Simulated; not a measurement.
# Y2Se4V2O2, PBEsol: a self-consistent calculation at fixed positions

Program: an electronic-structure code (development build), plane waves with its own PAW datasets. The cell is a known structure type with other elements put in, at an estimated volume. It was generated, and needn't be a real material.

## Input

Lengths are in Å, energies in eV and positions fractional. Keys for the starting density, mixing and convergence are left out.

```yaml
crystal:
  lattice:
    - [0.0, 3.881466, 0.0]
    - [5.849569, -1.940733, 0.0]
    - [0.028199, 0.0, -8.427058]
  atoms:
    - { symbol: "Y", position: [0.23032, 0.46064, 0.80207] }
    - { symbol: "Y", position: [0.76968, 0.53936, 0.19793] }
    - { symbol: Se, position: [0.95307, 0.90614, 0.80056] }
    - { symbol: Se, position: [0.04693, 0.09386, 0.19944] }
    - { symbol: Se, position: [0.64068, 0.28136, 0.53517] }
    - { symbol: Se, position: [0.35932, 0.71864, 0.46483] }
    - { symbol: V, position: [0.5, 0.0, 0.0] }
    - { symbol: V, position: [0.0, 0.0, 0.5] }
    - { symbol: O, position: [0.6629, 0.3258, 0.9418] }
    - { symbol: O, position: [0.3371, 0.6742, 0.0582] }
kpoints:
  mp_grid: { grid: [5, 3, 2], shift: [0.5, 0.0, 0.0] }
magnetization:
  spin_polarized: false
scf:
  occupations: { method: fermi_dirac }
  lower_state_search: "off"
hamiltonian:
  pseudopotentials: { kind: paw }
  xc: pbesol
basis:
  ecutwfc: 420
```

## Result

- Free energy: -36191.1221 eV per cell, -3619.1122 eV per atom (its zero depends on the PAW datasets)
- Energy extrapolated to zero smearing: -36190.8927 eV per cell
- Valence electrons: 124
- k-points at the start of the run: 16
- Spin: not polarised

Electrons near each atom are the smooth valence density's integral over a sphere (radii in Å: Y 1.40, Se 1.40, V 1.40, O 0.95). The spheres may overlap, only waves up to 11 Å⁻¹ are summed, and the values aren't ionic charges.

| Atom | Electrons |
|---|---|
| Y 1 | 8.69 |
| Y 2 | 8.69 |
| Se 3 | 15.10 |
| Se 4 | 15.10 |
| Se 5 | 15.08 |
| Se 6 | 15.08 |
| V 7 | 12.38 |
| V 8 | 12.12 |
| O 9 | 5.64 |
| O 10 | 5.64 |

Long-wave Fourier components of the smooth valence density, as its integral over the cell times exp(-iG·r), in electrons:

| h k l | d, Å | Re | Im |
|---|---|---|---|
| 0 0 1 | 8.427 | -3.07 | 0.00 |
| 0 1 0 | 5.849 | 19.0 | 0.00 |
| 0 1 1 | 4.813 | 1.30 | 0.00 |
| 0 1 -1 | 4.798 | 4.24 | 0.00 |
| 0 0 2 | 4.213 | 19.3 | 0.00 |
| 1 0 0 | 3.684 | 4.27 | 0.00 |
| 1 -1 0 | 3.684 | 4.27 | 0.00 |
| 0 1 2 | 3.424 | -6.37 | 0.00 |
| 0 1 -2 | 3.413 | 14.0 | 0.00 |
| 1 0 1 | 3.377 | -3.01 | 0.00 |
| 1 -1 -1 | 3.377 | -3.01 | 0.00 |
| 1 0 -1 | 3.374 | 1.77 | 0.00 |
| 1 -1 1 | 3.374 | 1.77 | 0.00 |
| 0 2 0 | 2.925 | 8.49 | 0.00 |

This state isn't known to be the ground state.
